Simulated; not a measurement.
# K4Sb2Al2O7Li2Se2, PBE: a self-consistent calculation at fixed positions

Program: an electronic-structure code (development build), plane waves with its own PAW datasets. The cell is a stack of two films. It was generated, and needn't be a real material.

## Input

Lengths are in Å, energies in eV and positions fractional. Keys for the starting density, mixing and convergence are left out.

```yaml
crystal:
  lattice:
    - [5.105127, 0.014084, 0.011127]
    - [0.023007, 8.36452, 0.020755]
    - [0.021087, 0.024079, 9.64588]
  atoms:
    - { symbol: K, position: [0.48677, 0.446171, 0.454311] }
    - { symbol: K, position: [0.483404, 0.267742, 0.091857] }
    - { symbol: Sb, position: [0.483055, 0.007058, 0.453234] }
    - { symbol: Sb, position: [0.487044, 0.703314, 0.090945] }
    - { symbol: Al, position: [0.993658, 0.064953, 0.268494] }
    - { symbol: Al, position: [0.990672, 0.648131, 0.271226] }
    - { symbol: O, position: [0.736122, 0.150839, 0.362234] }
    - { symbol: O, position: [0.238985, 0.142463, 0.360128] }
    - { symbol: O, position: [0.983907, 0.149004, 0.087926] }
    - { symbol: O, position: [0.237532, 0.570593, 0.181369] }
    - { symbol: O, position: [0.982135, 0.566588, 0.458184] }
    - { symbol: O, position: [0.734284, 0.571917, 0.179288] }
    - { symbol: O, position: [0.989939, 0.860091, 0.276877] }
    - { symbol: Li, position: [0.427141, 0.575991, 0.803916] }
    - { symbol: Li, position: [0.922352, 0.434261, 0.619165] }
    - { symbol: K, position: [0.428348, 0.176421, 0.747989] }
    - { symbol: K, position: [0.925935, 0.82845, 0.671179] }
    - { symbol: Se, position: [0.426982, 0.860704, 0.914328] }
    - { symbol: Se, position: [0.924872, 0.434823, 0.875585] }
kpoints:
  mp_grid: { grid: [4, 2, 2], shift: [0.0, 0.5, 0.5] }
magnetization:
  spin_polarized: false
scf:
  occupations: { method: fermi_dirac }
  lower_state_search: "off"
hamiltonian:
  pseudopotentials: { kind: paw }
  xc: pbe
basis:
  ecutwfc: 420
```

## Result

- Free energy: -35519.7959 eV per cell, -1869.4629 eV per atom (its zero depends on the PAW datasets)
- Energy extrapolated to zero smearing: -35519.6853 eV per cell
- Valence electrons: 152
- k-points at the start of the run: 8
- Spin: not polarised

Electrons near each atom are the smooth valence density's integral over a sphere (radii in Å: K 1.40, Sb 1.40, Al 1.40, O 0.95, Li 1.40, Se 1.40). The spheres may overlap, only waves up to 11 Å⁻¹ are summed, and the values aren't ionic charges.

| Atom | Electrons |
|---|---|
| K 1 | 7.85 |
| K 2 | 7.85 |
| Sb 3 | 13.44 |
| Sb 4 | 13.80 |
| Al 5 | 4.68 |
| Al 6 | 4.52 |
| O 7 | 5.75 |
| O 8 | 5.83 |
| O 9 | 5.53 |
| O 10 | 5.84 |
| O 11 | 5.60 |
| O 12 | 5.82 |
| O 13 | 5.79 |
| Li 14 | 2.53 |
| Li 15 | 2.95 |
| K 16 | 7.87 |
| K 17 | 7.82 |
| Se 18 | 15.29 |
| Se 19 | 14.86 |

Long-wave Fourier components of the smooth valence density, as its integral over the cell times exp(-iG·r), in electrons:

| h k l | d, Å | Re | Im |
|---|---|---|---|
| 0 0 1 | 9.646 | 11.5 | -15.1 |
| 0 1 0 | 8.364 | -1.35 | 6.12 |
| 0 1 1 | 6.335 | -11.7 | 9.31 |
| 0 1 -1 | 6.304 | -14.2 | 12.9 |
| 1 0 0 | 5.105 | -17.8 | -1.35 |
| 0 0 2 | 4.823 | 7.98 | 15.2 |
| 1 0 1 | 4.520 | -7.59 | 0.77 |
| 1 0 -1 | 4.504 | -4.73 | -6.83 |
| 1 1 0 | 4.368 | -14.8 | -13.9 |
| 1 -1 0 | 4.347 | -20.0 | -5.70 |
| 0 1 2 | 4.187 | 11.8 | 9.35 |
| 0 2 0 | 4.182 | 7.67 | -3.29 |
| 0 1 -2 | 4.169 | -7.82 | -8.96 |
| 1 1 1 | 3.989 | 15.5 | -45.7 |

This state isn't known to be the ground state.
